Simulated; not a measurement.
# BePd, PBEsol: a self-consistent calculation at fixed positions

Program: an electronic-structure code (development build), plane waves with its own PAW datasets. The cell matches entry 9008808 of the Crystallography Open Database, at 1.016 times its volume per atom.

## Input

Lengths are in Å, energies in eV and positions fractional. Keys for the starting density, mixing and convergence are left out.

```yaml
crystal:
  lattice:
    - [2.8284, 0.0, 0.0]
    - [0.0, 2.8284, 0.0]
    - [0.0, 0.0, 2.8284]
  atoms:
    - { symbol: Be, position: [0.0, 0.0, 0.0] }
    - { symbol: Pd, position: [0.5, 0.5, 0.5] }
kpoints:
  mp_grid: { grid: [6, 6, 6], shift: [0.5, 0.5, 0.5] }
magnetization:
  spin_polarized: false
scf:
  occupations: { method: methfessel_paxton, width: 0.0145 }
  lower_state_search: "off"
hamiltonian:
  pseudopotentials: { kind: paw }
  xc: pbesol
basis:
  ecutwfc: 420
```

## Result

- Free energy: -6998.1899 eV per cell, -3499.0950 eV per atom (its zero depends on the PAW datasets)
- Energy extrapolated to zero smearing: -6998.1898 eV per cell
- Valence electrons: 20
- k-points at the start of the run: 10
- Spin: not polarised

Electrons near each atom are the smooth valence density's integral over a sphere (radii in Å: Be 1.31, Pd 1.40). The spheres may overlap, only waves up to 11 Å⁻¹ are summed, and the values aren't ionic charges.

| Atom | Electrons |
|---|---|
| Be 1 | 2.14 |
| Pd 2 | 17.56 |

Long-wave Fourier components of the smooth valence density, as its integral over the cell times exp(-iG·r), in electrons:

| h k l | d, Å | Re | Im |
|---|---|---|---|
| 0 0 1 | 2.828 | -10.6 | 0.00 |
| 0 1 0 | 2.828 | -10.6 | 0.00 |
| 1 0 0 | 2.828 | -10.6 | 0.00 |
| 0 1 1 | 2.000 | 7.36 | 0.00 |
| 0 1 -1 | 2.000 | 7.36 | 0.00 |
| 1 0 1 | 2.000 | 7.36 | 0.00 |
| 1 0 -1 | 2.000 | 7.36 | 0.00 |
| 1 1 0 | 2.000 | 7.36 | 0.00 |
| 1 -1 0 | 2.000 | 7.36 | 0.00 |
| 1 1 1 | 1.633 | -5.18 | 0.00 |
| 1 1 -1 | 1.633 | -5.18 | 0.00 |
| 1 -1 1 | 1.633 | -5.18 | 0.00 |
| 1 -1 -1 | 1.633 | -5.18 | 0.00 |
| 0 0 2 | 1.414 | 3.54 | 0.00 |

This state isn't known to be the ground state.
